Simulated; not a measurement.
# O6Tl6Mn, PBEsol: a self-consistent calculation at fixed positions

Program: an electronic-structure code (development build), plane waves with its own PAW datasets. The cell is a known structure type with other elements put in, at an estimated volume. It was generated, and needn't be a real material.

## Input

Lengths are in Å, energies in eV and positions fractional. Keys for the starting density, mixing and convergence are left out.

```yaml
crystal:
  lattice:
    - [4.649215, 2.684229, 3.027337]
    - [-4.649215, 2.684229, 3.027337]
    - [0.0, -5.368449, 3.027337]
  atoms:
    - { symbol: O, position: [0.28648, 0.95303, 0.11821] }
    - { symbol: O, position: [0.11821, 0.28648, 0.95303] }
    - { symbol: O, position: [0.95303, 0.11821, 0.28648] }
    - { symbol: O, position: [0.71352, 0.04697, 0.88179] }
    - { symbol: O, position: [0.88179, 0.71352, 0.04697] }
    - { symbol: O, position: [0.04697, 0.88179, 0.71352] }
    - { symbol: Tl, position: [0.15165, 0.28572, 0.57163] }
    - { symbol: Tl, position: [0.57163, 0.15165, 0.28572] }
    - { symbol: Tl, position: [0.28572, 0.57163, 0.15165] }
    - { symbol: Tl, position: [0.84835, 0.71428, 0.42837] }
    - { symbol: Tl, position: [0.42837, 0.84835, 0.71428] }
    - { symbol: Tl, position: [0.71428, 0.42837, 0.84835] }
    - { symbol: Mn, position: [0.0, 0.0, 0.0] }
kpoints:
  mp_grid: { grid: [3, 3, 3], shift: [0.0, 0.0, 0.0] }
magnetization:
  spin_polarized: false
scf:
  occupations: { method: fermi_dirac }
  lower_state_search: "off"
hamiltonian:
  pseudopotentials: { kind: paw }
  xc: pbesol
basis:
  ecutwfc: 420
```

## Result

- Free energy: -74999.8476 eV per cell, -5769.2190 eV per atom (its zero depends on the PAW datasets)
- Energy extrapolated to zero smearing: -74999.7255 eV per cell
- Valence electrons: 129
- k-points at the start of the run: 6
- Spin: not polarised

Electrons near each atom are the smooth valence density's integral over a sphere (radii in Å: O 0.95, Tl 1.40, Mn 1.40). The spheres may overlap, only waves up to 11 Å⁻¹ are summed, and the values aren't ionic charges.

| Atom | Electrons |
|---|---|
| O 1 | 5.63 |
| O 2 | 5.63 |
| O 3 | 5.63 |
| O 4 | 5.63 |
| O 5 | 5.63 |
| O 6 | 5.63 |
| Tl 7 | 11.35 |
| Tl 8 | 11.35 |
| Tl 9 | 11.35 |
| Tl 10 | 11.35 |
| Tl 11 | 11.35 |
| Tl 12 | 11.35 |
| Mn 13 | 15.99 |

Long-wave Fourier components of the smooth valence density, as its integral over the cell times exp(-iG·r), in electrons:

| h k l | d, Å | Re | Im |
|---|---|---|---|
| 0 0 1 | 6.025 | 18.0 | 0.00 |
| 0 1 0 | 6.025 | 18.0 | 0.00 |
| 1 0 0 | 6.025 | 18.0 | 0.00 |
| 0 1 -1 | 4.649 | 9.53 | 0.00 |
| 1 0 -1 | 4.649 | 9.53 | 0.00 |
| 1 -1 0 | 4.649 | 9.53 | 0.00 |
| 0 1 1 | 3.955 | 5.23 | 0.00 |
| 1 0 1 | 3.955 | 5.23 | 0.00 |
| 1 1 0 | 3.955 | 5.23 | 0.00 |
| 1 -1 1 | 3.681 | 2.42 | 0.00 |
| 1 -1 -1 | 3.681 | 2.42 | 0.00 |
| 1 1 -1 | 3.681 | 2.42 | 0.00 |
| 1 1 1 | 3.027 | 34.8 | 0.00 |
| 0 0 2 | 3.013 | 1.81 | 0.00 |

This state isn't known to be the ground state.
